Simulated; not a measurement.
# Cr2HgS4, r2SCAN +U: a self-consistent calculation at fixed positions

Program: an electronic-structure code (development build), plane waves with its own PAW datasets. The cell is a known structure type with other elements put in, at an estimated volume. It was generated, and needn't be a real material.

## Input

Lengths are in Å, energies in eV and positions fractional. Keys for the starting density, mixing and convergence are left out.

```yaml
crystal:
  lattice:
    - [0.0, 5.419202, 0.0]
    - [5.419202, 0.0, 0.0]
    - [2.709601, 2.709601, -5.06569]
  atoms:
    - { symbol: Cr, position: [0.5, 0.5, 0.0], spin: -3.0 }
    - { symbol: Hg, position: [0.0, 0.0, 0.0], spin: 0.0 }
    - { symbol: Cr, position: [0.75, 0.25, 0.5], spin: 3.0 }
    - { symbol: S, position: [0.397, 0.417, 0.726], spin: 0.0 }
    - { symbol: S, position: [0.583, 0.123, 0.274], spin: 0.0 }
    - { symbol: S, position: [0.877, 0.857, 0.726], spin: 0.0 }
    - { symbol: S, position: [0.143, 0.603, 0.274], spin: 0.0 }
kpoints:
  mp_grid: { grid: [4, 4, 4], shift: [0.0, 0.0, 0.0] }
magnetization:
  spin_polarized: true
scf:
  occupations: { method: gaussian, width: 0.0411 }
hamiltonian:
  pseudopotentials: { kind: paw }
  xc: r2scan
  hubbard:
    projectors: all-electron-ortho-atomic
    sites: [{ species: Cr, l: d, u: 7.11, j: 0.7 }]
    double_counting: amf
basis:
  ecutwfc: 500
```

## Result

- Free energy: -24227.3049 eV per cell, -3461.0436 eV per atom (its zero depends on the PAW datasets)
- Energy extrapolated to zero smearing: -24227.3043 eV per cell
- Valence electrons: 72
- k-points at the start of the run: 36 (the crystal's symmetry wasn't imposed)
- Spin: collinear
- Total spin moment of the cell: about -2.0 μB

Electrons near each atom are the smooth valence density's integral over a sphere (radii in Å: Cr 1.40, Hg 1.40, S 1.32). The spheres may overlap, only waves up to 11 Å⁻¹ are summed, and the values aren't ionic charges. The spin moments are the program's own, from other spheres that don't overlap.

| Atom | Electrons | Spin moment, μB |
|---|---|---|
| Cr 1 | 13.56 | -0.18 |
| Hg 2 | 18.68 | -0.05 |
| Cr 3 | 13.36 | -0.15 |
| S 4 | 5.46 | -0.25 |
| S 5 | 5.46 | -0.25 |
| S 6 | 5.45 | -0.27 |
| S 7 | 5.46 | -0.25 |

Long-wave Fourier components of the smooth valence density, as the integral over the cell of the density times exp(-iG·r), in electrons:

| h k l | d, Å | Re | Im |
|---|---|---|---|
| 0 0 1 | 5.066 | 13.9 | -0.02 |
| 0 1 0 | 4.779 | 3.23 | -10.7 |
| 0 1 1 | 4.779 | 3.30 | 10.7 |
| 1 0 0 | 4.779 | 3.27 | 10.7 |
| 1 0 1 | 4.779 | 3.27 | -10.7 |
| 1 1 1 | 3.832 | 14.8 | 0.02 |
| 1 -1 0 | 3.832 | 14.8 | -0.03 |
| 1 1 0 | 3.056 | 31.5 | 10.5 |
| 1 1 2 | 3.056 | 31.5 | -10.6 |
| 1 -1 1 | 3.056 | 31.5 | 10.6 |
| 1 -1 -1 | 3.056 | 31.5 | -10.6 |
| 0 1 2 | 2.866 | 4.05 | -9.33 |
| 0 1 -1 | 2.866 | 4.02 | 9.37 |
| 1 0 2 | 2.866 | 4.05 | 9.34 |

This state isn't known to be the ground state.
